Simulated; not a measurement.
# O4Ag4, a composed functional: a self-consistent calculation at fixed positions

Program: an electronic-structure code (development build), plane waves with its own PAW datasets. The cell matches entry 1509688 of the Crystallography Open Database, at 1.038 times its volume per atom.

## Input

Lengths are in Å, energies in eV and positions fractional. Keys for the starting density, mixing and convergence are left out.

```yaml
crystal:
  lattice:
    - [5.92534682, 0.0, 0.0]
    - [0.0, 3.51103911, 0.0]
    - [-1.68482083, 0.0, 5.29104298]
  atoms:
    - { symbol: O, position: [0.2949, 0.347, 0.2187] }
    - { symbol: O, position: [0.7051, 0.847, 0.2813] }
    - { symbol: O, position: [0.7051, 0.653, 0.7813] }
    - { symbol: O, position: [0.2949, 0.153, 0.7187] }
    - { symbol: Ag, position: [0.0, 0.0, 0.0] }
    - { symbol: Ag, position: [0.0, 0.5, 0.5] }
    - { symbol: Ag, position: [0.5, 0.0, 0.5] }
    - { symbol: Ag, position: [0.5, 0.5, 0.0] }
kpoints:
  mp_grid: { grid: [3, 5, 4], shift: [0.0, 0.5, 0.5] }
magnetization:
  spin_polarized: false
scf:
  occupations: { method: fermi_dirac }
  lower_state_search: "off"
hamiltonian:
  pseudopotentials: { kind: paw }
  xc: { exchange: r2scan, correlation: pbe }
basis:
  ecutwfc: 500
```

## Result

- Free energy: -32679.4845 eV per cell, -4084.9356 eV per atom (its zero depends on the PAW datasets)
- Energy extrapolated to zero smearing: -32679.4707 eV per cell
- Valence electrons: 100
- k-points at the start of the run: 18
- Spin: not polarised

Electrons near each atom are the smooth valence density's integral over a sphere (radii in Å: O 0.95, Ag 1.40). The spheres may overlap, only waves up to 11 Å⁻¹ are summed, and the values aren't ionic charges.

| Atom | Electrons |
|---|---|
| O 1 | 5.61 |
| O 2 | 5.61 |
| O 3 | 5.61 |
| O 4 | 5.61 |
| Ag 5 | 17.94 |
| Ag 6 | 17.94 |
| Ag 7 | 18.32 |
| Ag 8 | 18.32 |

Long-wave Fourier components of the smooth valence density, as its integral over the cell times exp(-iG·r), in electrons:

| h k l | d, Å | Re | Im |
|---|---|---|---|
| 1 0 0 | 5.646 | -6.02 | 0.00 |
| 1 1 0 | 2.982 | -13.8 | 0.00 |
| 1 -1 0 | 2.982 | 13.8 | 0.00 |
| 0 1 1 | 2.925 | -1.57 | 0.00 |
| 0 1 -1 | 2.925 | -1.57 | 0.00 |
| 2 0 0 | 2.823 | 33.7 | 0.00 |
| 1 1 -1 | 2.796 | 39.0 | 0.00 |
| 1 -1 -1 | 2.796 | 39.0 | 0.00 |
| 1 0 -2 | 2.736 | 10.5 | 0.00 |
| 0 0 2 | 2.646 | 30.7 | 0.00 |
| 1 1 1 | 2.436 | 50.9 | 0.00 |
| 1 -1 1 | 2.436 | 50.9 | 0.00 |
| 2 0 -2 | 2.312 | 48.5 | 0.00 |
| 2 1 -1 | 2.227 | 5.52 | 0.00 |

This state isn't known to be the ground state.
